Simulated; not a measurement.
# NdAs, a composed functional +U: a self-consistent calculation at fixed positions

Program: an electronic-structure code (development build), plane waves with its own PAW datasets. The cell is a known structure type with other elements put in, at an estimated volume. It was generated, and needn't be a real material.

## Input

Lengths are in Å, energies in eV and positions fractional. Keys for the starting density, mixing and convergence are left out.

```yaml
crystal:
  lattice:
    - [0.0, 2.972241, 2.972241]
    - [2.972241, 0.0, 2.972241]
    - [2.972241, 2.972241, 0.0]
  atoms:
    - { symbol: Nd, position: [0.0, 0.0, 0.0] }
    - { symbol: As, position: [0.5, 0.5, 0.5] }
kpoints:
  mp_grid: { grid: [5, 5, 5], shift: [0.0, 0.0, 0.0] }
magnetization:
  spin_polarized: false
scf:
  occupations: { method: fermi_dirac, width: 0.0117 }
hamiltonian:
  pseudopotentials: { kind: paw }
  xc: { exchange: { b88: 0.34, rpw86: 0.66 }, correlation: pbe }
  hubbard:
    projectors: all-electron-ortho-atomic
    sites: [{ species: As, l: p, u_eff: 3.51 }]
basis:
  ecutwfc: 420
```

## Result

- Free energy: -12259.1105 eV per cell, -6129.5552 eV per atom (its zero depends on the PAW datasets)
- Energy extrapolated to zero smearing: -12259.1040 eV per cell
- Valence electrons: 29
- k-points at the start of the run: 63 (the crystal's symmetry wasn't imposed)
- Spin: not polarised

Electrons near each atom are the smooth valence density's integral over a sphere (radii in Å: Nd 1.40, As 1.40). The spheres may overlap, only waves up to 11 Å⁻¹ are summed, and the values aren't ionic charges.

| Atom | Electrons |
|---|---|
| Nd 1 | 11.47 |
| As 2 | 14.30 |

Eigenvalues of the Hubbard occupation matrices (for one spin):

- As 2 4p: 0.64 0.64 0.65

Long-wave Fourier components of the smooth valence density, as its integral over the cell times exp(-iG·r), in electrons:

| h k l | d, Å | Re | Im |
|---|---|---|---|
| 0 0 1 | 3.432 | -3.46 | 0.00 |
| 0 1 0 | 3.432 | -3.46 | 0.00 |
| 1 0 0 | 3.432 | -3.45 | 0.00 |
| 1 1 1 | 3.432 | -3.46 | 0.00 |
| 0 1 1 | 2.972 | 16.5 | 0.00 |
| 1 0 1 | 2.972 | 16.5 | 0.00 |
| 1 1 0 | 2.972 | 16.5 | 0.00 |
| 0 1 -1 | 2.102 | 11.1 | 0.00 |
| 1 0 -1 | 2.102 | 11.1 | 0.00 |
| 1 1 2 | 2.102 | 11.1 | 0.00 |
| 1 2 1 | 2.102 | 11.1 | 0.00 |
| 1 -1 0 | 2.102 | 11.1 | 0.00 |
| 2 1 1 | 2.102 | 11.1 | 0.00 |
| 0 1 2 | 1.792 | -3.96 | 0.00 |

This state isn't known to be the ground state.
